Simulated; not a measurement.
# As4K3ZnBa4, PBE: a self-consistent calculation at fixed positions

Program: an electronic-structure code (development build), plane waves with its own PAW datasets. The cell is a crystal's, with a point defect. It was generated, and needn't be a real material.

## Input

Lengths are in Å, energies in eV and positions fractional. Keys for the starting density, mixing and convergence are left out.

```yaml
crystal:
  lattice:
    - [7.306176, 4.254152, 0.019018]
    - [-2.428393, 4.242029, -0.000208]
    - [0.018538, 0.010241, 9.407187]
  atoms:
    - { symbol: As, position: [0.166049, 0.472299, 0.263246] }
    - { symbol: As, position: [0.670251, 0.013546, 0.252057] }
    - { symbol: As, position: [0.320086, 0.974275, 0.75343] }
    - { symbol: As, position: [0.83393, 0.488738, 0.760712] }
    - { symbol: K, position: [0.178722, 0.476519, 0.755735] }
    - { symbol: Zn, position: [0.654994, 0.991103, 0.752859] }
    - { symbol: K, position: [0.324597, 0.006106, 0.262536] }
    - { symbol: K, position: [0.842854, 0.523204, 0.248257] }
    - { symbol: Ba, position: [0.015383, 0.988512, 0.998524] }
    - { symbol: Ba, position: [0.508964, 0.469771, 0.997082] }
    - { symbol: Ba, position: [0.011387, 0.005255, 0.507891] }
    - { symbol: Ba, position: [0.477956, 0.50764, 0.512956] }
kpoints:
  mp_grid: { grid: [2, 4, 2], shift: [0.0, 0.5, 0.5] }
magnetization:
  spin_polarized: false
scf:
  occupations: { method: fermi_dirac }
  lower_state_search: "off"
hamiltonian:
  pseudopotentials: { kind: paw }
  xc: pbe
basis:
  ecutwfc: 420
```

## Result

- Free energy: -51159.6582 eV per cell, -4263.3049 eV per atom (its zero depends on the PAW datasets)
- Energy extrapolated to zero smearing: -51159.5931 eV per cell
- Valence electrons: 139
- k-points at the start of the run: 8
- Spin: not polarised

Electrons near each atom are the smooth valence density's integral over a sphere (radii in Å: As 1.40, K 1.40, Zn 1.40, Ba 1.40). The spheres may overlap, only waves up to 11 Å⁻¹ are summed, and the values aren't ionic charges.

| Atom | Electrons |
|---|---|
| As 1 | 14.10 |
| As 2 | 14.00 |
| As 3 | 14.07 |
| As 4 | 13.89 |
| K 5 | 8.08 |
| Zn 6 | 10.95 |
| K 7 | 8.06 |
| K 8 | 8.04 |
| Ba 9 | 7.35 |
| Ba 10 | 7.34 |
| Ba 11 | 7.35 |
| Ba 12 | 7.34 |

Long-wave Fourier components of the smooth valence density, as its integral over the cell times exp(-iG·r), in electrons:

| h k l | d, Å | Re | Im |
|---|---|---|---|
| 0 0 1 | 9.407 | -0.14 | 4.42 |
| 1 0 0 | 8.454 | -0.63 | -0.88 |
| 1 0 1 | 6.302 | -1.55 | -0.01 |
| 1 0 -1 | 6.274 | 1.69 | 6.32 |
| 0 1 0 | 4.888 | 3.69 | -2.52 |
| 0 0 2 | 4.704 | -57.3 | 5.26 |
| 0 1 -1 | 4.338 | 2.94 | -3.51 |
| 0 1 1 | 4.337 | -3.49 | 2.40 |
| 1 1 0 | 4.245 | -16.6 | 1.17 |
| 2 0 0 | 4.227 | -18.7 | -5.04 |
| 1 -1 0 | 4.218 | -15.5 | 3.07 |
| 1 0 2 | 4.118 | 2.55 | -1.76 |
| 1 0 -2 | 4.102 | -0.49 | -4.10 |
| 1 1 1 | 3.873 | 19.4 | 1.99 |

This state isn't known to be the ground state.
